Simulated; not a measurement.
# Na3Te3O3Mo, B3LYP5: a self-consistent calculation at fixed positions

Program: an electronic-structure code (development build), plane waves with its own PAW datasets. The cell is a known structure type with other elements put in, at an estimated volume. It was generated, and needn't be a real material.

## Input

Lengths are in Å, energies in eV and positions fractional. Keys for the starting density, mixing and convergence are left out.

```yaml
crystal:
  lattice:
    - [0.0, -3.67011, 5.27992]
    - [3.101106, -1.962869, -5.27992]
    - [6.666533, 0.0, 0.0]
  atoms:
    - { symbol: Na, position: [0.2275, 0.455, 0.3175] }
    - { symbol: Te, position: [0.8246, 0.9566, 0.6908] }
    - { symbol: Te, position: [0.3526, 0.1772, 0.6908] }
    - { symbol: Te, position: [0.132, 0.4846, 0.6908] }
    - { symbol: O, position: [0.2542, 0.1548, 0.1533] }
    - { symbol: O, position: [0.6919, 0.9461, 0.1533] }
    - { symbol: O, position: [0.9006, 0.5925, 0.1533] }
    - { symbol: Mo, position: [0.0, 0.0, 0.0] }
    - { symbol: Na, position: [0.7349, 0.4698, 0.7953] }
    - { symbol: Na, position: [0.51, 0.02, 0.47] }
kpoints:
  mp_grid: { grid: [2, 3, 2], shift: [0, 0, 0] }
magnetization:
  spin_polarized: false
scf:
  occupations: { method: cold, width: 0.2447 }
hamiltonian:
  pseudopotentials: { kind: paw }
  xc: b3lyp5
basis:
  ecutwfc: 420
```

## Result

The hybrid ran on the mesh above. Its free energy and density were then corrected to a 4×4×3 mesh, by adding the change that a BLYP run showed between the two meshes.

- Free energy: -32095.6207 eV per cell, -3209.5621 eV per atom (its zero depends on the PAW datasets)
- Valence electrons: 107
- k-points at the start of the run: 8
- Spin: not polarised

Electrons near each atom are the smooth valence density's integral over a sphere (radii in Å: Na 1.40, Te 1.40, O 0.95, Mo 1.40). The spheres may overlap, only waves up to 11 Å⁻¹ are summed, and the values aren't ionic charges.

| Atom | Electrons |
|---|---|
| Na 1 | 8.47 |
| Te 2 | 14.43 |
| Te 3 | 14.43 |
| Te 4 | 14.45 |
| O 5 | 5.53 |
| O 6 | 5.53 |
| O 7 | 5.53 |
| Mo 8 | 13.22 |
| Na 9 | 8.58 |
| Na 10 | 8.59 |

Long-wave Fourier components of the smooth valence density, as its integral over the cell times exp(-iG·r), in electrons:

| h k l | d, Å | Re | Im |
|---|---|---|---|
| 0 0 1 | 5.537 | -2.48 | 22.3 |
| 1 -1 0 | 5.280 | 12.9 | 5.07 |
| 0 1 1 | 5.280 | 12.9 | 5.03 |
| 1 0 0 | 5.280 | 12.9 | -5.04 |
| 0 1 0 | 4.625 | 11.9 | -13.3 |
| 1 -1 -1 | 4.625 | 11.9 | -13.3 |
| 1 0 1 | 4.625 | 11.9 | 13.3 |
| 1 -1 1 | 3.329 | 18.2 | -5.02 |
| 0 1 2 | 3.329 | 18.2 | -5.00 |
| 1 0 -1 | 3.329 | 18.3 | 4.98 |
| 1 1 1 | 3.215 | 11.0 | -10.9 |
| 1 -2 -1 | 3.215 | 11.0 | -10.8 |
| 2 -1 0 | 3.215 | 11.1 | 10.8 |
| 0 1 -1 | 2.853 | -3.73 | 4.13 |

This state isn't known to be the ground state.
